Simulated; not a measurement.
# NbCrF6, a composed functional: a self-consistent calculation at fixed positions

Program: an electronic-structure code (development build), plane waves with its own PAW datasets. The cell matches entry 4030623 of the Crystallography Open Database, at 0.999 times its volume per atom.

## Input

Lengths are in Å, energies in eV and positions fractional. Keys for the starting density, mixing and convergence are left out.

```yaml
crystal:
  lattice:
    - [0.0, 5.538147, 0.0]
    - [5.538147, 0.0, 0.0]
    - [2.769074, 2.769074, -4.224934]
  atoms:
    - { symbol: Nb, position: [0.0, 0.0, 0.0] }
    - { symbol: Cr, position: [0.5, 0.5, 0.0] }
    - { symbol: F, position: [0.244, 0.244, 0.0] }
    - { symbol: F, position: [0.244, 0.756, 0.0] }
    - { symbol: F, position: [0.756, 0.756, 0.0] }
    - { symbol: F, position: [0.756, 0.244, 0.0] }
    - { symbol: F, position: [0.216, 0.216, 0.568] }
    - { symbol: F, position: [0.784, 0.784, 0.432] }
kpoints:
  mp_grid: { grid: [4, 4, 4], shift: [0.0, 0.0, 0.5] }
magnetization:
  spin_polarized: false
scf:
  occupations: { method: methfessel_paxton, width: 0.0117 }
  lower_state_search: "off"
hamiltonian:
  pseudopotentials: { kind: paw }
  xc: { exchange: pbe, correlation: pbe }
basis:
  ecutwfc: 420
```

## Result

- Free energy: -12782.2263 eV per cell, -1597.7783 eV per atom (its zero depends on the PAW datasets)
- Energy extrapolated to zero smearing: -12782.2263 eV per cell
- Valence electrons: 69
- k-points at the start of the run: 11
- Spin: not polarised

Electrons near each atom are the smooth valence density's integral over a sphere (radii in Å: Nb 1.40, Cr 1.40, F 0.96). The spheres may overlap, only waves up to 11 Å⁻¹ are summed, and the values aren't ionic charges.

| Atom | Electrons |
|---|---|
| Nb 1 | 12.80 |
| Cr 2 | 13.34 |
| F 3 | 6.78 |
| F 4 | 6.78 |
| F 5 | 6.78 |
| F 6 | 6.78 |
| F 7 | 6.79 |
| F 8 | 6.79 |

Long-wave Fourier components of the smooth valence density, as its integral over the cell times exp(-iG·r), in electrons:

| h k l | d, Å | Re | Im |
|---|---|---|---|
| 0 1 0 | 4.632 | 1.50 | 0.00 |
| 0 1 1 | 4.632 | 1.50 | 0.00 |
| 1 0 0 | 4.632 | 1.50 | 0.00 |
| 1 0 1 | 4.632 | 1.50 | 0.00 |
| 0 0 1 | 4.225 | 33.3 | 0.00 |
| 1 1 1 | 3.916 | 31.3 | 0.00 |
| 1 -1 0 | 3.916 | 31.3 | 0.00 |
| 1 1 0 | 2.872 | 5.81 | 0.00 |
| 1 1 2 | 2.872 | 5.81 | 0.00 |
| 1 -1 1 | 2.872 | 5.81 | 0.00 |
| 1 -1 -1 | 2.872 | 5.81 | 0.00 |
| 0 2 1 | 2.769 | 4.61 | 0.00 |
| 2 0 1 | 2.769 | 4.61 | 0.00 |
| 0 1 2 | 2.511 | -8.01 | 0.00 |

This state isn't known to be the ground state.
